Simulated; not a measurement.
# Ni2TiGa, PBE: a self-consistent calculation at fixed positions

Program: an electronic-structure code (development build), plane waves with its own PAW datasets. The cell is strained, with displaced atoms. It was generated, and needn't be a real material.

## Input

Lengths are in Å, energies in eV and positions fractional. Keys for the starting density, mixing and convergence are left out.

```yaml
crystal:
  lattice:
    - [-0.055029, 2.872667, 2.99283]
    - [2.900184, -0.036981, 2.974782]
    - [2.918758, 2.873194, -0.055556]
  atoms:
    - { symbol: Ni, position: [0.29476, 0.265322, 0.178074], spin: 2, spin_axis: [-0.38853, 0.07878, 0.91806] }
    - { symbol: Ni, position: [0.75416, 0.814603, 0.824982], spin: 2, spin_axis: [0.47432, 0.78881, -0.3909] }
    - { symbol: Ti, position: [0.454607, 0.568958, 0.444439], spin: 1, spin_axis: [-0.2821, 0.57324, 0.76929] }
    - { symbol: Ga, position: [0.031554, 0.002323, 0.046445] }
kpoints:
  mp_grid: { grid: [5, 5, 5], shift: [0.0, 0.0, 0.5] }
magnetization:
  noncollinear: true
  spin_orbit: false
scf:
  occupations: { method: fermi_dirac }
hamiltonian:
  pseudopotentials: { kind: paw }
  xc: pbe
basis:
  ecutwfc: 420
```

## Result

- Free energy: -17962.8450 eV per cell, -4490.7112 eV per atom (its zero depends on the PAW datasets)
- Energy extrapolated to zero smearing: -17962.8016 eV per cell
- Valence electrons: 61
- k-points at the start of the run: 125
- Spin: spinor wavefunctions, with every site's spin moment under 0.01 μB

Electrons near each atom are the smooth valence density's integral over a sphere (radii in Å: Ni 1.38, Ti 1.40, Ga 1.40). The spheres may overlap, only waves up to 11 Å⁻¹ are summed, and the values aren't ionic charges.

| Atom | Electrons |
|---|---|
| Ni 1 | 18.11 |
| Ni 2 | 18.10 |
| Ti 3 | 11.31 |
| Ga 4 | 12.63 |

Long-wave Fourier components of the smooth valence density, as the integral over the cell of the density times exp(-iG·r), in electrons:

| h k l | d, Å | Re | Im |
|---|---|---|---|
| 1 0 0 | 3.428 | -1.82 | -3.66 |
| 0 0 1 | 3.428 | 14.7 | -5.72 |
| 0 1 0 | 3.402 | 6.77 | 2.14 |
| 1 1 1 | 3.345 | -11.7 | -0.84 |
| 1 1 0 | 3.011 | -8.93 | 7.76 |
| 0 1 1 | 2.936 | -5.50 | 2.36 |
| 1 0 1 | 2.891 | -11.5 | 4.15 |
| 1 0 -1 | 2.129 | 30.4 | -2.26 |
| 0 1 -1 | 2.099 | 30.5 | -6.50 |
| 1 2 1 | 2.076 | 24.6 | -15.3 |
| 1 -1 0 | 2.073 | 31.3 | 4.00 |
| 2 1 1 | 2.072 | 26.8 | -13.0 |
| 1 1 2 | 2.047 | 20.3 | -7.53 |
| 1 1 -1 | 1.821 | -4.73 | 5.61 |

This state isn't known to be the ground state.
